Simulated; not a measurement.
# Mn2F4, PBE: a self-consistent calculation at fixed positions

Program: an electronic-structure code (development build), plane waves with its own PAW datasets. The cell is strained, with displaced atoms. It was generated, and needn't be a real material.

## Input

Lengths are in Å, energies in eV and positions fractional. Keys for the starting density, mixing and convergence are left out.

```yaml
crystal:
  lattice:
    - [4.684651, 0.038525, -0.003461]
    - [0.038525, 4.992276, -0.027736]
    - [-0.00235, -0.018838, 3.314076]
  atoms:
    - { symbol: Mn, position: [0.993152, 0.983692, 0.000291] }
    - { symbol: Mn, position: [0.510794, 0.498808, 0.507796] }
    - { symbol: F, position: [0.302752, 0.295852, 0.973659] }
    - { symbol: F, position: [0.178871, 0.801317, 0.512492] }
    - { symbol: F, position: [0.68213, 0.708297, 0.991296] }
    - { symbol: F, position: [0.803125, 0.204706, 0.508407] }
kpoints:
  mp_grid: { grid: [4, 4, 5], shift: [0.5, 0.0, 0.5] }
magnetization:
  spin_polarized: false
scf:
  occupations: { method: gaussian, width: 0.0398 }
  lower_state_search: "off"
hamiltonian:
  pseudopotentials: { kind: paw }
  xc: pbe
basis:
  ecutwfc: 420
```

## Result

- Free energy: -11028.0364 eV per cell, -1838.0061 eV per atom (its zero depends on the PAW datasets)
- Energy extrapolated to zero smearing: -11028.0287 eV per cell
- Valence electrons: 58
- k-points at the start of the run: 40
- Spin: not polarised

Electrons near each atom are the smooth valence density's integral over a sphere (radii in Å: Mn 1.40, F 0.96). The spheres may overlap, only waves up to 11 Å⁻¹ are summed, and the values aren't ionic charges.

| Atom | Electrons |
|---|---|
| Mn 1 | 14.29 |
| Mn 2 | 14.26 |
| F 3 | 6.66 |
| F 4 | 6.68 |
| F 5 | 6.69 |
| F 6 | 6.68 |

Long-wave Fourier components of the smooth valence density, as its integral over the cell times exp(-iG·r), in electrons:

| h k l | d, Å | Re | Im |
|---|---|---|---|
| 0 1 0 | 4.992 | 0.28 | 1.15 |
| 1 0 0 | 4.684 | 0.15 | 1.41 |
| 1 1 0 | 3.443 | 24.3 | 1.08 |
| 1 -1 0 | 3.389 | 24.5 | -1.47 |
| 0 0 1 | 3.314 | -0.03 | 2.54 |
| 0 1 -1 | 2.775 | 13.3 | 1.87 |
| 0 1 1 | 2.747 | 14.1 | 0.63 |
| 1 0 -1 | 2.707 | 11.1 | 0.02 |
| 1 0 1 | 2.704 | 12.3 | -1.23 |
| 0 2 0 | 2.496 | 2.01 | 2.55 |
| 1 1 -1 | 2.398 | -16.5 | 1.01 |
| 1 1 1 | 2.377 | -16.9 | 1.41 |
| 1 -1 1 | 2.377 | 16.5 | 2.24 |
| 1 -1 -1 | 2.361 | 16.1 | 0.27 |

This state isn't known to be the ground state.
